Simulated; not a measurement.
# KCuF3, PBE with spin-orbit coupling: a self-consistent calculation at fixed positions

Program: an electronic-structure code (development build), plane waves with its own PAW datasets. The cell is a known structure type with other elements put in, at an estimated volume. It was generated, and needn't be a real material.

## Input

Lengths are in Å, energies in eV and positions fractional. Keys for the starting density, mixing and convergence are left out.

```yaml
crystal:
  lattice:
    - [4.044899, 0.0, 0.0]
    - [0.0, 4.044899, 0.0]
    - [0.0, 0.0, 4.044899]
  atoms:
    - { symbol: K, position: [0.0, 0.0, 0.0] }
    - { symbol: Cu, position: [0.5, 0.5, 0.5], spin: 1, spin_axis: [0.0, 0.0, 1.0] }
    - { symbol: F, position: [0.5, 0.5, 0.0] }
    - { symbol: F, position: [0.0, 0.5, 0.5] }
    - { symbol: F, position: [0.5, 0.0, 0.5] }
kpoints:
  mp_grid: { grid: [5, 5, 5], shift: [0.5, 0.5, 0.5] }
magnetization:
  noncollinear: true
  spin_orbit: true
scf:
  occupations: { method: fermi_dirac }
hamiltonian:
  pseudopotentials: { kind: paw_fr }
  xc: pbe
basis:
  ecutwfc: 420
```

## Result

- Free energy: -10590.5739 eV per cell, -2118.1148 eV per atom (its zero depends on the PAW datasets)
- Energy extrapolated to zero smearing: -10590.5549 eV per cell
- Valence electrons: 49
- k-points at the start of the run: 18
- Spin: spinor wavefunctions
- Total spin moment of the cell: about (0.0, 0.0, 0.8) μB

Electrons near each atom are the smooth valence density's integral over a sphere (radii in Å: K 1.40, Cu 1.40, F 0.96). The spheres may overlap, only waves up to 11 Å⁻¹ are summed, and the values aren't ionic charges. The spin moments are the program's own, under a smooth weight round each atom that overlaps its neighbours', so an atom can show some of a neighbour's spin and they needn't add up to the total.

| Atom | Electrons | Spin moment (x, y, z), μB |
|---|---|---|
| K 1 | 7.87 | 0.00, 0.00, 0.00 |
| Cu 2 | 18.73 | 0.00, 0.00, 0.61 |
| F 3 | 6.71 | 0.00, 0.00, 0.10 |
| F 4 | 6.71 | 0.00, 0.00, 0.10 |
| F 5 | 6.71 | 0.00, 0.00, 0.10 |

Long-wave Fourier components of the smooth valence density, as the integral over the cell of the density times exp(-iG·r), in electrons:

| h k l | d, Å | Re | Im |
|---|---|---|---|
| 0 0 1 | 4.045 | -15.9 | 0.00 |
| 0 1 0 | 4.045 | -15.9 | 0.00 |
| 1 0 0 | 4.045 | -15.9 | 0.00 |
| 0 1 1 | 2.860 | 13.6 | 0.00 |
| 0 1 -1 | 2.860 | 13.6 | 0.00 |
| 1 0 1 | 2.860 | 13.6 | 0.00 |
| 1 0 -1 | 2.860 | 13.6 | 0.00 |
| 1 1 0 | 2.860 | 13.6 | 0.00 |
| 1 -1 0 | 2.860 | 13.6 | 0.00 |
| 1 1 1 | 2.335 | 5.02 | 0.00 |
| 1 1 -1 | 2.335 | 5.02 | 0.00 |
| 1 -1 1 | 2.335 | 5.02 | 0.00 |
| 1 -1 -1 | 2.335 | 5.02 | 0.00 |
| 0 0 2 | 2.022 | 26.6 | 0.00 |

This state isn't known to be the ground state.
